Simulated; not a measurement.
# Cl2B6Pr4, PBE: a self-consistent calculation at fixed positions

Program: an electronic-structure code (development build), plane waves with its own PAW datasets. The cell is strained, with displaced atoms. It was generated, and needn't be a real material.

## Input

Lengths are in Å, energies in eV and positions fractional. Keys for the starting density, mixing and convergence are left out.

```yaml
crystal:
  lattice:
    - [4.018709, 0.008177, 0.006173]
    - [-2.002273, 3.364078, 0.037666]
    - [0.024417, 0.186133, 15.280559]
  atoms:
    - { symbol: Cl, position: [0.978076, 0.005864, 0.489628] }
    - { symbol: Cl, position: [0.030205, 0.051272, 0.0048] }
    - { symbol: B, position: [0.609028, 0.840754, 0.253548] }
    - { symbol: B, position: [0.814347, 0.693747, 0.756263] }
    - { symbol: B, position: [0.174832, 0.82626, 0.249514] }
    - { symbol: B, position: [0.365195, 0.234739, 0.741715] }
    - { symbol: B, position: [0.141839, 0.372844, 0.25117] }
    - { symbol: B, position: [0.838751, 0.163853, 0.755591] }
    - { symbol: Pr, position: [0.633593, 0.318736, 0.368332] }
    - { symbol: Pr, position: [0.367592, 0.66166, 0.880898] }
    - { symbol: Pr, position: [0.676725, 0.277645, 0.145031] }
    - { symbol: Pr, position: [0.362019, 0.668437, 0.63782] }
kpoints:
  mp_grid: { grid: [5, 5, 2], shift: [0.5, 0.5, 0.5] }
magnetization:
  spin_polarized: false
scf:
  occupations: { method: fermi_dirac }
  lower_state_search: "off"
hamiltonian:
  pseudopotentials: { kind: paw }
  xc: pbe
basis:
  ecutwfc: 420
```

## Result

- Free energy: -30835.6506 eV per cell, -2569.6375 eV per atom (its zero depends on the PAW datasets)
- Energy extrapolated to zero smearing: -30834.9166 eV per cell
- Valence electrons: 84
- k-points at the start of the run: 25
- Spin: not polarised

Electrons near each atom are the smooth valence density's integral over a sphere (radii in Å: Cl 1.28, B 1.15, Pr 1.40). The spheres may overlap, only waves up to 11 Å⁻¹ are summed, and the values aren't ionic charges.

| Atom | Electrons |
|---|---|
| Cl 1 | 6.26 |
| Cl 2 | 6.28 |
| B 3 | 3.11 |
| B 4 | 2.93 |
| B 5 | 3.11 |
| B 6 | 2.92 |
| B 7 | 3.04 |
| B 8 | 2.85 |
| Pr 9 | 10.59 |
| Pr 10 | 10.52 |
| Pr 11 | 10.76 |
| Pr 12 | 10.64 |

Long-wave Fourier components of the smooth valence density, as its integral over the cell times exp(-iG·r), in electrons:

| h k l | d, Å | Re | Im |
|---|---|---|---|
| 0 0 1 | 15.277 | 0.26 | -1.72 |
| 0 0 2 | 7.639 | -8.62 | 1.13 |
| 0 0 3 | 5.092 | 1.11 | 1.26 |
| 0 0 4 | 3.819 | -8.38 | 6.28 |
| 1 0 0 | 3.457 | -7.30 | 0.77 |
| 1 -1 0 | 3.445 | -3.04 | 5.03 |
| 1 0 1 | 3.383 | 12.9 | -2.40 |
| 1 -1 -1 | 3.368 | 12.3 | -2.78 |
| 0 1 0 | 3.367 | -1.70 | -2.46 |
| 1 0 -1 | 3.361 | -11.2 | 0.05 |
| 1 -1 1 | 3.353 | -15.0 | 7.16 |
| 0 1 1 | 3.305 | -13.8 | -2.95 |
| 0 1 -1 | 3.272 | 14.5 | 1.76 |
| 1 0 2 | 3.168 | 8.18 | -2.66 |

This state isn't known to be the ground state.
